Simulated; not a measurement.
# I8B2Ce2, a composed functional: a self-consistent calculation at fixed positions

Program: an electronic-structure code (development build), plane waves with its own PAW datasets. The cell is a known structure type with other elements put in, at an estimated volume. It was generated, and needn't be a real material.

## Input

Lengths are in Å, energies in eV and positions fractional. Keys for the starting density, mixing and convergence are left out.

```yaml
crystal:
  lattice:
    - [6.965948, 0.0, 0.0]
    - [-3.482974, 6.032692, 0.0]
    - [0.0, 0.0, 9.647943]
  atoms:
    - { symbol: I, position: [0.3333, 0.6667, 0.0] }
    - { symbol: I, position: [0.6666, 0.3333, 0.0] }
    - { symbol: B, position: [0.3333, 0.6667, 0.5] }
    - { symbol: B, position: [0.6666, 0.3333, 0.5] }
    - { symbol: I, position: [0.5, 0.0, 0.287] }
    - { symbol: I, position: [0.5, 0.5, 0.287] }
    - { symbol: I, position: [0.0, 0.5, 0.287] }
    - { symbol: I, position: [0.0, 0.5, 0.713] }
    - { symbol: I, position: [0.5, 0.5, 0.713] }
    - { symbol: I, position: [0.5, 0.0, 0.713] }
    - { symbol: Ce, position: [0.0, 0.0, 0.5] }
    - { symbol: Ce, position: [0.0, 0.0, 0.0] }
kpoints:
  mp_grid: { grid: [3, 3, 2], shift: [0.0, 0.0, 0.0] }
magnetization:
  spin_polarized: false
scf:
  occupations: { method: fermi_dirac }
  lower_state_search: standard
hamiltonian:
  pseudopotentials: { kind: paw }
  xc: { exchange: r2scan, correlation: pbe }
basis:
  ecutwfc: 500
```

## Result

- Free energy: -73704.0709 eV per cell, -6142.0059 eV per atom (its zero depends on the PAW datasets)
- Energy extrapolated to zero smearing: -73703.6232 eV per cell
- Valence electrons: 166
- k-points at the start of the run: 10 (the crystal's symmetry wasn't imposed)
- Spin: not polarised

Electrons near each atom are the smooth valence density's integral over a sphere (radii in Å: I 1.40, B 1.15, Ce 1.40). The spheres may overlap, only waves up to 11 Å⁻¹ are summed, and the values aren't ionic charges.

| Atom | Electrons |
|---|---|
| I 1 | 15.09 |
| I 2 | 15.09 |
| B 3 | 2.01 |
| B 4 | 2.01 |
| I 5 | 15.08 |
| I 6 | 15.08 |
| I 7 | 15.08 |
| I 8 | 15.08 |
| I 9 | 15.08 |
| I 10 | 15.08 |
| Ce 11 | 9.12 |
| Ce 12 | 9.12 |

Long-wave Fourier components of the smooth valence density, as its integral over the cell times exp(-iG·r), in electrons:

| h k l | d, Å | Re | Im |
|---|---|---|---|
| 0 0 1 | 9.648 | 4.40 | 0.00 |
| 0 1 0 | 6.033 | -29.2 | 0.00 |
| 1 0 0 | 6.033 | -29.2 | -0.01 |
| 1 -1 0 | 6.033 | -29.2 | -0.01 |
| 0 1 1 | 5.115 | -5.35 | 0.00 |
| 0 1 -1 | 5.115 | -5.35 | 0.00 |
| 1 0 1 | 5.115 | -5.36 | 0.00 |
| 1 0 -1 | 5.115 | -5.36 | 0.00 |
| 1 -1 1 | 5.115 | -5.36 | 0.00 |
| 1 -1 -1 | 5.115 | -5.36 | 0.00 |
| 0 0 2 | 4.824 | -26.3 | 0.00 |
| 0 1 2 | 3.768 | 19.9 | 0.00 |
| 0 1 -2 | 3.768 | 19.9 | 0.00 |
| 1 0 2 | 3.768 | 19.9 | 0.00 |

This state isn't known to be the ground state.
